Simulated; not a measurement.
# HgO2K2, a composed functional: a self-consistent calculation at fixed positions

Program: an electronic-structure code (development build), plane waves with its own PAW datasets. The cell is disordered. It was generated, and needn't be a real material.

## Input

Lengths are in Å, energies in eV and positions fractional. Keys for the starting density, mixing and convergence are left out.

```yaml
crystal:
  lattice:
    - [4.046837, 0.209479, 0.079526]
    - [-0.316803, 5.028241, -0.661375]
    - [1.029904, -0.144546, 5.543717]
  atoms:
    - { symbol: Hg, position: [0.177447, 0.524995, 0.675879] }
    - { symbol: O, position: [0.106456, 0.716764, 0.065854] }
    - { symbol: O, position: [0.26269, 0.955721, 0.378469] }
    - { symbol: K, position: [0.818202, 0.321051, 0.279999] }
    - { symbol: K, position: [0.485154, 0.044429, 0.798105] }
kpoints:
  mp_grid: { grid: [5, 4, 4], shift: [0.0, 0.5, 0.5] }
magnetization:
  spin_polarized: false
scf:
  occupations: { method: gaussian, width: 0.021 }
  lower_state_search: "off"
hamiltonian:
  pseudopotentials: { kind: paw }
  xc:
    exchange: { pbe: { weight: 1.0, kappa: 0.75, mu: 0.1416 } }
    correlation: { pbe: { weight: 1.0, beta: 0.0554 } }
basis:
  ecutwfc: 420
```

## Result

- Free energy: -17848.1802 eV per cell, -3569.6360 eV per atom (its zero depends on the PAW datasets)
- Energy extrapolated to zero smearing: -17848.1802 eV per cell
- Valence electrons: 50
- k-points at the start of the run: 40
- Spin: not polarised

Electrons near each atom are the smooth valence density's integral over a sphere (radii in Å: Hg 1.40, O 0.95, K 1.40). The spheres may overlap, only waves up to 11 Å⁻¹ are summed, and the values aren't ionic charges.

| Atom | Electrons |
|---|---|
| Hg 1 | 18.58 |
| O 2 | 5.35 |
| O 3 | 5.30 |
| K 4 | 7.89 |
| K 5 | 7.89 |

Long-wave Fourier components of the smooth valence density, as the integral over the cell of the density times exp(-iG·r), in electrons:

| h k l | d, Å | Re | Im |
|---|---|---|---|
| 0 0 1 | 5.450 | -5.87 | 8.79 |
| 0 1 0 | 5.011 | -8.53 | 1.39 |
| 0 1 -1 | 4.036 | 7.34 | 11.2 |
| 1 0 0 | 3.970 | 6.66 | -16.8 |
| 1 0 1 | 3.568 | 11.3 | 1.82 |
| 0 1 1 | 3.418 | 1.29 | -4.43 |
| 1 1 0 | 3.143 | -2.80 | 8.92 |
| 1 -1 0 | 3.082 | -22.3 | 1.50 |
| 1 -1 1 | 3.039 | -10.8 | -8.33 |
| 1 0 -1 | 2.940 | -11.7 | 7.68 |
| 1 1 1 | 2.790 | -15.0 | -9.37 |
| 0 0 2 | 2.725 | -11.8 | -3.86 |
| 1 1 -1 | 2.660 | 15.7 | 13.3 |
| 0 1 -2 | 2.580 | -0.86 | -8.33 |

This state isn't known to be the ground state.
